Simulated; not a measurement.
# MnSbPt, a composed functional: a self-consistent calculation at fixed positions

Program: an electronic-structure code (development build), plane waves with its own PAW datasets. The cell is a crystal's, with a point defect. It was generated, and needn't be a real material.

## Input

Lengths are in Å, energies in eV and positions fractional. Keys for the starting density, mixing and convergence are left out.

```yaml
crystal:
  lattice:
    - [-0.014521, 3.005181, 2.992285]
    - [3.00085, -0.00847, 2.986234]
    - [2.992931, 2.991211, -0.000551]
  atoms:
    - { symbol: Mn, position: [0.526258, 0.462936, 0.496659], spin: 4.5 }
    - { symbol: Sb, position: [0.027764, 0.003352, 0.998881] }
    - { symbol: Pt, position: [0.240447, 0.293976, 0.224561] }
kpoints:
  mp_grid: { grid: [5, 5, 5], shift: [0, 0, 0] }
magnetization:
  spin_polarized: true
scf:
  occupations: { method: gaussian, width: 0.0457 }
hamiltonian:
  pseudopotentials: { kind: paw }
  xc:
    exchange: pbe
    correlation: pbe
    exx: { coeff: 0.346, omega: 0.19 }
basis:
  ecutwfc: 420
```

## Result

- Free energy: -22916.1038 eV per cell, -7638.7013 eV per atom (its zero depends on the PAW datasets)
- Energy extrapolated to zero smearing: -22916.1036 eV per cell
- Valence electrons: 48
- k-points at the start of the run: 63
- Spin: collinear
- Total spin moment of the cell: about 4.3 μB

Electrons near each atom are the smooth valence density's integral over a sphere (radii in Å: Mn 1.40, Sb 1.40, Pt 1.40). The spheres may overlap, only waves up to 11 Å⁻¹ are summed, and the values aren't ionic charges. The spin moments are the program's own, from other spheres that don't overlap.

| Atom | Electrons | Spin moment, μB |
|---|---|---|
| Mn 1 | 14.36 | 4.20 |
| Sb 2 | 13.45 | -0.07 |
| Pt 3 | 17.58 | 0.08 |

Long-wave Fourier components of the smooth valence density, as its integral over the cell times exp(-iG·r), in electrons:

| h k l | d, Å | Re | Im |
|---|---|---|---|
| 1 0 0 | 3.476 | -0.53 | -12.2 |
| 0 1 0 | 3.466 | -4.41 | -14.6 |
| 0 0 1 | 3.454 | 0.67 | -12.3 |
| 1 1 1 | 3.454 | -0.74 | 9.40 |
| 0 1 1 | 3.004 | 8.03 | 3.77 |
| 1 0 1 | 3.002 | 8.33 | -5.37 |
| 1 1 0 | 2.990 | 8.33 | 1.34 |
| 1 -1 0 | 2.132 | 20.3 | -1.74 |
| 1 0 -1 | 2.121 | 21.0 | -3.30 |
| 2 1 1 | 2.120 | 20.8 | -2.80 |
| 1 2 1 | 2.117 | 20.3 | -1.05 |
| 0 1 -1 | 2.116 | 20.4 | -1.44 |
| 1 1 2 | 2.116 | 21.0 | 0.47 |
| 1 -1 -1 | 1.816 | -2.05 | 7.04 |

This state isn't known to be the ground state.
